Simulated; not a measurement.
# LuIrNaBeH3, LDA: a self-consistent calculation at fixed positions

Program: an electronic-structure code (development build), plane waves with its own PAW datasets. The cell is a stack of two films. It was generated, and needn't be a real material.

## Input

Lengths are in Å, energies in eV and positions fractional. Keys for the starting density, mixing and convergence are left out.

```yaml
crystal:
  lattice:
    - [3.417189, 0.085966, -0.011297]
    - [0.085966, 3.508084, -0.050738]
    - [-0.019533, -0.087728, 6.158096]
  atoms:
    - { symbol: Lu, position: [0.235569, 0.202205, 0.210461] }
    - { symbol: Ir, position: [0.709785, 0.711216, 0.228689] }
    - { symbol: Na, position: [0.839324, 0.466684, 0.609415] }
    - { symbol: Be, position: [0.255809, 0.972478, 0.853305] }
    - { symbol: H, position: [0.343203, 0.993672, 0.607005] }
    - { symbol: H, position: [0.801326, 0.047706, 0.854424] }
    - { symbol: H, position: [0.281452, 0.4542, 0.868738] }
kpoints:
  mp_grid: { grid: [5, 5, 3], shift: [0.0, 0.0, 0.0] }
magnetization:
  spin_polarized: false
scf:
  occupations: { method: fermi_dirac, width: 0.0209 }
hamiltonian:
  pseudopotentials: { kind: paw }
  xc: lda
basis:
  ecutwfc: 420
```

## Result

- Free energy: -27755.3586 eV per cell, -3965.0512 eV per atom (its zero depends on the PAW datasets)
- Energy extrapolated to zero smearing: -27755.3586 eV per cell
- Valence electrons: 56
- k-points at the start of the run: 38
- Spin: not polarised

Electrons near each atom are the smooth valence density's integral over a sphere (radii in Å: Lu 1.40, Ir 1.40, Na 1.40, Be 1.31, H 0.66). The spheres may overlap, only waves up to 11 Å⁻¹ are summed, and the values aren't ionic charges.

| Atom | Electrons |
|---|---|
| Lu 1 | 23.86 |
| Ir 2 | 16.55 |
| Na 3 | 8.59 |
| Be 4 | 2.16 |
| H 5 | 0.63 |
| H 6 | 0.63 |
| H 7 | 0.63 |

Long-wave Fourier components of the smooth valence density, as its integral over the cell times exp(-iG·r), in electrons:

| h k l | d, Å | Re | Im |
|---|---|---|---|
| 0 0 1 | 6.156 | 2.53 | -28.3 |
| 0 1 0 | 3.504 | -2.60 | -8.45 |
| 1 0 0 | 3.414 | 2.25 | -2.94 |
| 0 1 -1 | 3.083 | 10.9 | 3.73 |
| 0 0 2 | 3.078 | -24.4 | -16.5 |
| 0 1 1 | 3.009 | 0.52 | -7.70 |
| 1 0 -1 | 2.993 | 7.47 | -10.3 |
| 1 0 1 | 2.979 | -12.1 | -4.14 |
| 1 1 0 | 2.508 | -23.4 | -15.2 |
| 1 -1 0 | 2.387 | 17.8 | -6.92 |
| 0 1 -2 | 2.346 | 2.33 | 1.49 |
| 1 1 -1 | 2.343 | 3.39 | -14.9 |
| 1 1 1 | 2.303 | -7.72 | 21.2 |
| 1 0 -2 | 2.292 | 1.52 | 9.49 |

This state isn't known to be the ground state.
